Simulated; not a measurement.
# Sn2InNa6, PBE: a self-consistent calculation at fixed positions

Program: an electronic-structure code (development build), plane waves with its own PAW datasets. The cell is a known structure type with other elements put in, at an estimated volume. It was generated, and needn't be a real material.

## Input

Lengths are in Å, energies in eV and positions fractional. Keys for the starting density, mixing and convergence are left out.

```yaml
crystal:
  lattice:
    - [0.0, 5.560161, 0.0]
    - [5.118461, -2.78008, 0.0]
    - [1.328565, 0.0, -9.37013]
  atoms:
    - { symbol: Sn, position: [0.14474, 0.28948, 0.75097] }
    - { symbol: Sn, position: [0.85526, 0.71052, 0.24903] }
    - { symbol: In, position: [0.0, 0.0, 0.0] }
    - { symbol: Na, position: [0.4703, 0.9406, 0.7247] }
    - { symbol: Na, position: [0.5297, 0.0594, 0.2753] }
    - { symbol: Na, position: [0.2926, 0.5852, 0.0705] }
    - { symbol: Na, position: [0.7074, 0.4148, 0.9295] }
    - { symbol: Na, position: [0.1736, 0.3472, 0.4092] }
    - { symbol: Na, position: [0.8264, 0.6528, 0.5908] }
kpoints:
  mp_grid: { grid: [4, 4, 2], shift: [0.0, 0.0, 0.5] }
magnetization:
  spin_polarized: false
scf:
  occupations: { method: fermi_dirac }
  lower_state_search: "off"
hamiltonian:
  pseudopotentials: { kind: paw }
  xc: pbe
basis:
  ecutwfc: 420
```

## Result

- Free energy: -26565.8155 eV per cell, -2951.7573 eV per atom (its zero depends on the PAW datasets)
- Energy extrapolated to zero smearing: -26565.7534 eV per cell
- Valence electrons: 95
- k-points at the start of the run: 10
- Spin: not polarised

Electrons near each atom are the smooth valence density's integral over a sphere (radii in Å: Sn 1.40, In 1.40, Na 1.40). The spheres may overlap, only waves up to 11 Å⁻¹ are summed, and the values aren't ionic charges.

| Atom | Electrons |
|---|---|
| Sn 1 | 12.29 |
| Sn 2 | 12.29 |
| In 3 | 11.60 |
| Na 4 | 8.24 |
| Na 5 | 8.24 |
| Na 6 | 8.28 |
| Na 7 | 8.28 |
| Na 8 | 8.22 |
| Na 9 | 8.22 |

Long-wave Fourier components of the smooth valence density, as its integral over the cell times exp(-iG·r), in electrons:

| h k l | d, Å | Re | Im |
|---|---|---|---|
| 0 0 1 | 9.370 | 10.7 | 0.00 |
| 0 1 0 | 5.068 | -3.00 | 0.00 |
| 1 -1 0 | 4.875 | 11.9 | 0.00 |
| 1 0 0 | 4.875 | 11.9 | 0.00 |
| 0 1 1 | 4.745 | 15.9 | 0.00 |
| 0 0 2 | 4.685 | -10.5 | 0.00 |
| 1 -1 -1 | 4.449 | 9.01 | 0.00 |
| 1 0 1 | 4.449 | 9.01 | 0.00 |
| 0 1 -1 | 4.217 | -8.59 | 0.00 |
| 1 0 -1 | 4.210 | -3.24 | 0.00 |
| 1 -1 1 | 4.210 | -3.24 | 0.00 |
| 0 1 2 | 3.709 | 7.82 | 0.00 |
| 1 0 2 | 3.498 | 10.9 | 0.00 |
| 1 -1 -2 | 3.498 | 10.9 | 0.00 |

This state isn't known to be the ground state.
